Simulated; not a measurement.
# Ba2Cu4C4, PBE: a self-consistent calculation at fixed positions

Program: an electronic-structure code (development build), plane waves with its own PAW datasets. The cell is a known structure type with other elements put in, then strained and with its atoms displaced. It was generated, and needn't be a real material.

## Input

Lengths are in Å, energies in eV and positions fractional. Keys for the starting density, mixing and convergence are left out.

```yaml
crystal:
  lattice:
    - [-0.017183, 5.73848, 0.112158]
    - [5.740749, -0.017183, 0.069567]
    - [2.800604, 2.762015, -4.974252]
  atoms:
    - { symbol: Ba, position: [0.844678, 0.090683, 0.765321] }
    - { symbol: Ba, position: [0.102763, 0.859163, 0.266155] }
    - { symbol: Cu, position: [0.506361, 0.510251, 0.988656] }
    - { symbol: Cu, position: [0.499299, 0.965361, 0.514477] }
    - { symbol: Cu, position: [0.011691, 0.511838, 0.025026] }
    - { symbol: Cu, position: [0.496854, 0.47009, 0.522012] }
    - { symbol: C, position: [0.421432, 0.118078, 0.707897] }
    - { symbol: C, position: [0.171187, 0.391414, 0.183588] }
    - { symbol: C, position: [0.607549, 0.868156, 0.262174] }
    - { symbol: C, position: [0.838686, 0.620859, 0.811878] }
kpoints:
  mp_grid: { grid: [4, 4, 4], shift: [0.0, 0.0, 0.5] }
magnetization:
  spin_polarized: false
scf:
  occupations: { method: fermi_dirac, width: 0.0117 }
  lower_state_search: "off"
hamiltonian:
  pseudopotentials: { kind: paw }
  xc: pbe
basis:
  ecutwfc: 420
```

## Result

- Free energy: -39389.9257 eV per cell, -3938.9926 eV per atom (its zero depends on the PAW datasets)
- Energy extrapolated to zero smearing: -39389.9241 eV per cell
- Valence electrons: 112
- k-points at the start of the run: 32
- Spin: not polarised

Electrons near each atom are the smooth valence density's integral over a sphere (radii in Å: Ba 1.40, Cu 1.40, C 1.06). The spheres may overlap, only waves up to 11 Å⁻¹ are summed, and the values aren't ionic charges.

| Atom | Electrons |
|---|---|
| Ba 1 | 7.54 |
| Ba 2 | 7.43 |
| Cu 3 | 19.51 |
| Cu 4 | 19.34 |
| Cu 5 | 19.47 |
| Cu 6 | 18.86 |
| C 7 | 3.90 |
| C 8 | 4.20 |
| C 9 | 3.67 |
| C 10 | 3.86 |

Long-wave Fourier components of the smooth valence density, as its integral over the cell times exp(-iG·r), in electrons:

| h k l | d, Å | Re | Im |
|---|---|---|---|
| 1 0 0 | 5.076 | -27.6 | 0.99 |
| 0 0 1 | 5.061 | 1.47 | 2.40 |
| 0 1 0 | 5.046 | -24.8 | 4.80 |
| 0 1 1 | 4.941 | -27.1 | 3.67 |
| 1 0 1 | 4.908 | 24.6 | -8.39 |
| 1 -1 0 | 4.071 | 0.47 | 1.27 |
| 1 1 1 | 4.043 | -0.99 | 5.15 |
| 1 1 0 | 3.230 | -2.33 | 3.56 |
| 1 -1 -1 | 3.188 | -1.14 | -2.49 |
| 1 -1 1 | 3.156 | 2.51 | 4.43 |
| 1 1 2 | 3.092 | 3.51 | 5.13 |
| 1 0 -1 | 2.959 | 35.9 | 7.85 |
| 0 1 -1 | 2.940 | -35.1 | 0.04 |
| 0 1 2 | 2.878 | -35.6 | 5.32 |

This state isn't known to be the ground state.
